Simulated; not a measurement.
# Ni4La2, r2SCAN: a self-consistent calculation at fixed positions

Program: an electronic-structure code (development build), plane waves with its own PAW datasets. The cell is a known structure type with other elements put in, at an estimated volume. It was generated, and needn't be a real material.

## Input

Lengths are in Å, energies in eV and positions fractional. Keys for the starting density, mixing and convergence are left out.

```yaml
crystal:
  lattice:
    - [0.0, 3.755767, 3.755767]
    - [3.755767, 0.0, 3.755767]
    - [3.755767, 3.755767, 0.0]
  atoms:
    - { symbol: Ni, position: [0.625, 0.625, 0.625] }
    - { symbol: Ni, position: [0.125, 0.625, 0.625] }
    - { symbol: Ni, position: [0.625, 0.625, 0.125] }
    - { symbol: Ni, position: [0.625, 0.125, 0.625] }
    - { symbol: La, position: [0.0, 0.0, 0.0] }
    - { symbol: La, position: [0.25, 0.25, 0.25] }
kpoints:
  mp_grid: { grid: [4, 4, 4], shift: [0.0, 0.0, 0.0] }
magnetization:
  spin_polarized: false
scf:
  occupations: { method: fermi_dirac }
  lower_state_search: "off"
hamiltonian:
  pseudopotentials: { kind: paw }
  xc: r2scan
basis:
  ecutwfc: 500
```

## Result

- Free energy: -35911.8795 eV per cell, -5985.3133 eV per atom (its zero depends on the PAW datasets)
- Energy extrapolated to zero smearing: -35911.8207 eV per cell
- Valence electrons: 94
- k-points at the start of the run: 8
- Spin: not polarised

Electrons near each atom are the smooth valence density's integral over a sphere (radii in Å: Ni 1.38, La 1.40). The spheres may overlap, only waves up to 11 Å⁻¹ are summed, and the values aren't ionic charges.

| Atom | Electrons |
|---|---|
| Ni 1 | 17.60 |
| Ni 2 | 17.60 |
| Ni 3 | 17.60 |
| Ni 4 | 17.60 |
| La 5 | 8.49 |
| La 6 | 8.49 |

Long-wave Fourier components of the smooth valence density, as its integral over the cell times exp(-iG·r), in electrons:

| h k l | d, Å | Re | Im |
|---|---|---|---|
| 0 1 0 | 4.337 | -15.7 | 15.7 |
| 1 0 0 | 4.337 | -15.7 | 15.7 |
| 1 1 1 | 4.337 | -15.7 | -15.7 |
| 0 0 1 | 4.337 | -15.7 | 15.7 |
| 1 -1 0 | 2.656 | 6.22 | 0.00 |
| 1 2 1 | 2.656 | 6.22 | 0.00 |
| 2 1 1 | 2.656 | 6.22 | 0.00 |
| 0 1 -1 | 2.656 | 6.22 | 0.00 |
| 1 0 -1 | 2.656 | 6.22 | 0.00 |
| 1 1 2 | 2.656 | 6.22 | 0.00 |
| 0 2 1 | 2.265 | 18.4 | 18.4 |
| 2 0 1 | 2.265 | 18.4 | 18.4 |
| 2 2 1 | 2.265 | 18.4 | -18.4 |
| 1 1 -1 | 2.265 | 18.4 | -18.4 |

This state isn't known to be the ground state.
